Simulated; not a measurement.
# F6AsK, PBE: a self-consistent calculation at fixed positions

Program: an electronic-structure code (development build), plane waves with its own PAW datasets. The cell is strained, with displaced atoms. It was generated, and needn't be a real material.

## Input

Lengths are in Å, energies in eV and positions fractional. Keys for the starting density, mixing and convergence are left out.

```yaml
crystal:
  lattice:
    - [3.774259, 1.970438, 2.412426]
    - [-3.799538, 2.053133, 2.378185]
    - [0.058976, -4.166321, 2.520929]
  atoms:
    - { symbol: F, position: [0.262532, 0.282524, 0.878088] }
    - { symbol: F, position: [0.942242, 0.260746, 0.263415] }
    - { symbol: F, position: [0.27849, 0.947043, 0.288992] }
    - { symbol: F, position: [0.085652, 0.734639, 0.74784] }
    - { symbol: F, position: [0.733454, 0.744631, 0.074866] }
    - { symbol: F, position: [0.710791, 0.071971, 0.747954] }
    - { symbol: As, position: [0.001539, 0.005001, 0.967525] }
    - { symbol: K, position: [0.53758, 0.525054, 0.496102] }
kpoints:
  mp_grid: { grid: [4, 4, 4], shift: [0.0, 0.0, 0.5] }
magnetization:
  spin_polarized: false
scf:
  occupations: { method: fermi_dirac, width: 0.0617 }
  lower_state_search: "off"
hamiltonian:
  pseudopotentials: { kind: paw }
  xc: pbe
basis:
  ecutwfc: 420
```

## Result

- Free energy: -11245.6529 eV per cell, -1405.7066 eV per atom (its zero depends on the PAW datasets)
- Energy extrapolated to zero smearing: -11245.6529 eV per cell
- Valence electrons: 66
- k-points at the start of the run: 32
- Spin: not polarised

Electrons near each atom are the smooth valence density's integral over a sphere (radii in Å: F 0.96, As 1.40, K 1.40). The spheres may overlap, only waves up to 11 Å⁻¹ are summed, and the values aren't ionic charges.

| Atom | Electrons |
|---|---|
| F 1 | 6.69 |
| F 2 | 6.67 |
| F 3 | 6.62 |
| F 4 | 6.73 |
| F 5 | 6.72 |
| F 6 | 6.70 |
| As 7 | 15.75 |
| K 8 | 7.83 |

Long-wave Fourier components of the smooth valence density, as its integral over the cell times exp(-iG·r), in electrons:

| h k l | d, Å | Re | Im |
|---|---|---|---|
| 0 0 1 | 4.811 | 13.0 | 3.85 |
| 0 1 0 | 4.798 | 14.6 | 0.10 |
| 1 0 0 | 4.779 | 13.0 | 0.36 |
| 1 -1 0 | 3.786 | 16.0 | 0.91 |
| 0 1 -1 | 3.650 | 14.4 | -1.40 |
| 1 0 -1 | 3.583 | 14.5 | -0.61 |
| 1 0 1 | 3.226 | 14.5 | 2.07 |
| 0 1 1 | 3.190 | 12.3 | 1.06 |
| 1 1 0 | 3.091 | 9.77 | -2.01 |
| 1 -1 1 | 3.009 | 14.2 | 3.49 |
| 1 -1 -1 | 2.943 | 13.7 | 0.88 |
| 1 1 -1 | 2.804 | 17.2 | 1.77 |
| 1 1 1 | 2.436 | -22.6 | 4.51 |
| 0 0 2 | 2.405 | -3.65 | 7.19 |

This state isn't known to be the ground state.
